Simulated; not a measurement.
# IO, a composed functional: a self-consistent calculation at fixed positions

Program: an electronic-structure code (development build), plane waves with its own PAW datasets. The system is an isolated atom, molecule or cluster in a periodic box.

## Input

Lengths are in Å, energies in eV and positions fractional. Keys for the starting density, mixing and convergence are left out.

```yaml
crystal:
  lattice:
    - [12.199139, 0.0, 0.0]
    - [0.0, 13.004336, 0.0]
    - [0.0, 0.0, 12.28259]
  atoms:
    - { symbol: I, position: [0.006747, 0.274575, 0.555323] }
    - { symbol: O, position: [0.954796, 0.152886, 0.620129] }
kpoints:
  mp_grid: { grid: [1, 1, 1], shift: [0.0, 0.0, 0.0] }
magnetization:
  spin_polarized: false
scf:
  occupations: { method: gaussian, width: 0.0111 }
  lower_state_search: "off"
hamiltonian:
  pseudopotentials: { kind: paw }
  xc: { exchange: { pbe: 0.64, rpbe: 0.36 }, correlation: lda }
basis:
  ecutwfc: 420
```

## Result

- Free energy: -8149.5985 eV per cell, -4074.7992 eV per atom (its zero depends on the PAW datasets)
- Energy extrapolated to zero smearing: -8149.5935 eV per cell
- Valence electrons: 23
- k-points at the start of the run: 1
- Spin: not polarised

Electrons near each atom are the smooth valence density's integral over a sphere (radii in Å: I 1.40, O 0.95). The spheres may overlap, only waves up to 11 Å⁻¹ are summed, and the values aren't ionic charges.

| Atom | Electrons |
|---|---|
| I 1 | 15.15 |
| O 2 | 5.50 |

Long-wave Fourier components of the smooth valence density, as its integral over the cell times exp(-iG·r), in electrons:

| h k l | d, Å | Re | Im |
|---|---|---|---|
| 0 1 0 | 13.004 | 1.05 | -21.0 |
| 0 0 1 | 12.283 | -19.6 | 9.70 |
| 1 0 0 | 12.199 | 22.0 | 1.04 |
| 0 1 1 | 8.929 | 8.35 | 19.6 |
| 0 1 -1 | 8.929 | -8.88 | 16.5 |
| 1 1 0 | 8.897 | 1.64 | -19.1 |
| 1 -1 0 | 8.897 | 0.19 | 21.2 |
| 1 0 1 | 8.655 | -19.7 | 8.62 |
| 1 0 -1 | 8.655 | -17.8 | -9.84 |
| 1 1 1 | 7.205 | 6.95 | 18.7 |
| 1 1 -1 | 7.205 | -8.10 | 14.4 |
| 1 -1 1 | 7.205 | -8.70 | -17.4 |
| 1 -1 -1 | 7.205 | 9.10 | -18.8 |
| 0 2 0 | 6.502 | -16.0 | -0.94 |

This state isn't known to be the ground state.
